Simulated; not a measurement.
# Tm4, PBE: a self-consistent calculation at fixed positions

Program: an electronic-structure code (development build), plane waves with its own PAW datasets. The cell is disordered. It was generated, and needn't be a real material.

## Input

Lengths are in Å, energies in eV and positions fractional. Keys for the starting density, mixing and convergence are left out.

```yaml
crystal:
  lattice:
    - [4.499274, 0.51792, -0.803368]
    - [-0.078288, 4.867396, -0.851484]
    - [-0.327278, 0.51386, 5.248235]
  atoms:
    - { symbol: Tm, position: [0.291494, 0.877311, 0.374429] }
    - { symbol: Tm, position: [0.717628, 0.299137, 0.30823] }
    - { symbol: Tm, position: [0.658604, 0.776513, 0.93853] }
    - { symbol: Tm, position: [0.12194, 0.273233, 0.867434] }
kpoints:
  mp_grid: { grid: [4, 4, 4], shift: [0.0, 0.0, 0.5] }
magnetization:
  spin_polarized: false
scf:
  occupations: { method: fermi_dirac }
  lower_state_search: "off"
hamiltonian:
  pseudopotentials: { kind: paw }
  xc: pbe
basis:
  ecutwfc: 420
```

## Result

- Free energy: -51643.9149 eV per cell, -12910.9787 eV per atom (its zero depends on the PAW datasets)
- Energy extrapolated to zero smearing: -51643.2554 eV per cell
- Valence electrons: 92
- k-points at the start of the run: 32
- Spin: not polarised

Electrons near each atom are the smooth valence density's integral over a sphere (radii in Å: Tm 1.40). The spheres may overlap, only waves up to 11 Å⁻¹ are summed, and the values aren't ionic charges.

| Atom | Electrons |
|---|---|
| Tm 1 | 21.02 |
| Tm 2 | 21.08 |
| Tm 3 | 21.06 |
| Tm 4 | 20.99 |

Long-wave Fourier components of the smooth valence density, as its integral over the cell times exp(-iG·r), in electrons:

| h k l | d, Å | Re | Im |
|---|---|---|---|
| 0 0 1 | 5.144 | 10.6 | -10.4 |
| 0 1 0 | 4.897 | 8.47 | -5.06 |
| 1 0 0 | 4.455 | -5.33 | 3.01 |
| 1 0 -1 | 3.799 | -3.39 | -1.05 |
| 0 1 -1 | 3.635 | -5.31 | 6.39 |
| 1 1 0 | 3.496 | -3.88 | -33.8 |
| 0 1 1 | 3.465 | -6.35 | -2.96 |
| 1 1 -1 | 3.212 | -32.1 | 33.9 |
| 1 -1 0 | 3.126 | -6.61 | 7.78 |
| 1 0 1 | 3.057 | 10.4 | 21.3 |
| 1 -1 -1 | 2.828 | 55.6 | -6.40 |
| 1 1 1 | 2.651 | -32.1 | -34.1 |
| 0 0 2 | 2.572 | -1.86 | 48.1 |
| 1 -1 1 | 2.539 | 4.44 | 54.4 |

This state isn't known to be the ground state.
